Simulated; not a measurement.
# Pb4Cl4F4, r2SCAN: a self-consistent calculation at fixed positions

Program: an electronic-structure code (development build), plane waves with its own PAW datasets. The cell is a slab in vacuum. It was generated, and needn't be a real material.

## Input

Lengths are in Å, energies in eV and positions fractional. Keys for the starting density, mixing and convergence are left out.

```yaml
crystal:
  lattice:
    - [5.829726, 0.0, 0.0]
    - [-0.161547, 7.184738, 0.0]
    - [0.0, 0.0, 21.61576876]
  atoms:
    - { symbol: Pb, position: [0.11127, 0.206228, 0.46508023] }
    - { symbol: Pb, position: [0.64449, 0.241399, 0.59692581] }
    - { symbol: Pb, position: [0.647336, 0.786183, 0.46924171] }
    - { symbol: Pb, position: [0.117609, 0.791969, 0.60676856] }
    - { symbol: Cl, position: [0.158658, 0.660938, 0.47209369] }
    - { symbol: Cl, position: [0.707754, 0.682966, 0.60062507] }
    - { symbol: Cl, position: [0.626684, 0.388056, 0.46840729] }
    - { symbol: Cl, position: [0.112221, 0.330568, 0.60523136] }
    - { symbol: F, position: [0.392219, 0.991399, 0.39323145] }
    - { symbol: F, position: [0.893578, 0.015259, 0.53731937] }
    - { symbol: F, position: [0.859229, 0.995127, 0.39462491] }
    - { symbol: F, position: [0.345724, 0.991958, 0.55102099] }
kpoints:
  mp_grid: { grid: [3, 3, 1], shift: [0.0, 0.0, 0.0] }
magnetization:
  spin_polarized: false
scf:
  occupations: { method: fermi_dirac }
  lower_state_search: "off"
hamiltonian:
  pseudopotentials: { kind: paw }
  xc: r2scan
efield:
  axis: 3
  dipole_correction: true
basis:
  ecutwfc: 500
```

## Result

- Free energy: -55263.8611 eV per cell, -4605.3218 eV per atom (its zero depends on the PAW datasets)
- Energy extrapolated to zero smearing: -55263.8457 eV per cell
- Valence electrons: 112
- k-points at the start of the run: 5
- Spin: not polarised

Electrons near each atom are the smooth valence density's integral over a sphere (radii in Å: Pb 1.40, Cl 1.28, F 0.96). The spheres may overlap, only waves up to 11 Å⁻¹ are summed, and the values aren't ionic charges.

| Atom | Electrons |
|---|---|
| Pb 1 | 11.66 |
| Pb 2 | 11.69 |
| Pb 3 | 11.71 |
| Pb 4 | 11.81 |
| Cl 5 | 6.16 |
| Cl 6 | 6.27 |
| Cl 7 | 6.16 |
| Cl 8 | 6.21 |
| F 9 | 6.60 |
| F 10 | 6.70 |
| F 11 | 6.62 |
| F 12 | 6.70 |

Long-wave Fourier components of the smooth valence density, as its integral over the cell times exp(-iG·r), in electrons:

| h k l | d, Å | Re | Im |
|---|---|---|---|
| 0 0 1 | 21.616 | -98.0 | 11.5 |
| 0 0 2 | 10.808 | 62.4 | -16.1 |
| 0 0 3 | 7.205 | -20.8 | 11.3 |
| 0 1 0 | 7.185 | 23.4 | 1.61 |
| 0 1 1 | 6.818 | -20.3 | -6.98 |
| 0 1 -1 | 6.818 | -20.1 | 4.57 |
| 0 1 2 | 5.983 | 11.6 | 7.85 |
| 0 1 -2 | 5.983 | 12.1 | -7.15 |
| 1 0 0 | 5.828 | 5.77 | 3.64 |
| 1 0 1 | 5.627 | -4.58 | 0.08 |
| 1 0 -1 | 5.627 | -4.87 | -6.81 |
| 0 0 4 | 5.404 | -10.7 | 0.17 |
| 1 0 2 | 5.130 | 2.20 | -2.29 |
| 1 0 -2 | 5.130 | 2.32 | 7.37 |

This state isn't known to be the ground state.
